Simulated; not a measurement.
# Fe2Br4, r2SCAN: a self-consistent calculation at fixed positions

Program: an electronic-structure code (development build), plane waves with its own PAW datasets. The cell is strained, with displaced atoms. It was generated, and needn't be a real material.

## Input

Lengths are in Å, energies in eV and positions fractional. Keys for the starting density, mixing and convergence are left out.

```yaml
crystal:
  lattice:
    - [5.695148, 3.276764, 0.020275]
    - [-1.897548, 3.275318, -0.001001]
    - [0.017551, 0.008225, 6.267791]
  atoms:
    - { symbol: Fe, position: [0.991527, 0.977931, 0.01514] }
    - { symbol: Fe, position: [0.510609, 0.497823, 0.009635] }
    - { symbol: Br, position: [0.188335, 0.511916, 0.261169] }
    - { symbol: Br, position: [0.682355, 0.996845, 0.245843] }
    - { symbol: Br, position: [0.325752, 0.978321, 0.760575] }
    - { symbol: Br, position: [0.837285, 0.496649, 0.757811] }
kpoints:
  mp_grid: { grid: [3, 5, 3], shift: [0.5, 0.5, 0.5] }
magnetization:
  spin_polarized: false
scf:
  occupations: { method: fermi_dirac }
  lower_state_search: "off"
hamiltonian:
  pseudopotentials: { kind: paw }
  xc: r2scan
basis:
  ecutwfc: 500
```

## Result

- Free energy: -20143.5827 eV per cell, -3357.2638 eV per atom (its zero depends on the PAW datasets)
- Energy extrapolated to zero smearing: -20143.5804 eV per cell
- Valence electrons: 60
- k-points at the start of the run: 23
- Spin: not polarised

Electrons near each atom are the smooth valence density's integral over a sphere (radii in Å: Fe 1.40, Br 1.40). The spheres may overlap, only waves up to 11 Å⁻¹ are summed, and the values aren't ionic charges.

| Atom | Electrons |
|---|---|
| Fe 1 | 15.09 |
| Fe 2 | 15.07 |
| Br 3 | 6.04 |
| Br 4 | 6.08 |
| Br 5 | 6.04 |
| Br 6 | 6.05 |

Long-wave Fourier components of the smooth valence density, as the integral over the cell of the density times exp(-iG·r), in electrons:

| h k l | d, Å | Re | Im |
|---|---|---|---|
| 1 0 0 | 6.570 | 0.18 | 1.43 |
| 0 0 1 | 6.268 | 29.4 | -2.24 |
| 1 0 1 | 4.549 | -0.01 | 1.95 |
| 1 0 -1 | 4.521 | -0.44 | 1.98 |
| 0 1 0 | 3.785 | -0.15 | 2.44 |
| 2 0 0 | 3.285 | 15.6 | 0.53 |
| 1 -1 0 | 3.284 | 17.3 | -1.46 |
| 1 1 0 | 3.276 | 18.4 | 1.81 |
| 0 1 -1 | 3.241 | 0.14 | 1.93 |
| 0 1 1 | 3.240 | 0.30 | 1.06 |
| 0 0 2 | 3.134 | 10.8 | -2.66 |
| 2 0 1 | 2.917 | 13.6 | -0.75 |
| 1 -1 1 | 2.913 | 31.2 | -4.67 |
| 1 1 1 | 2.906 | 31.8 | -0.83 |

This state isn't known to be the ground state. Spin polarisation was switched off, and a magnetic state may lie much lower.
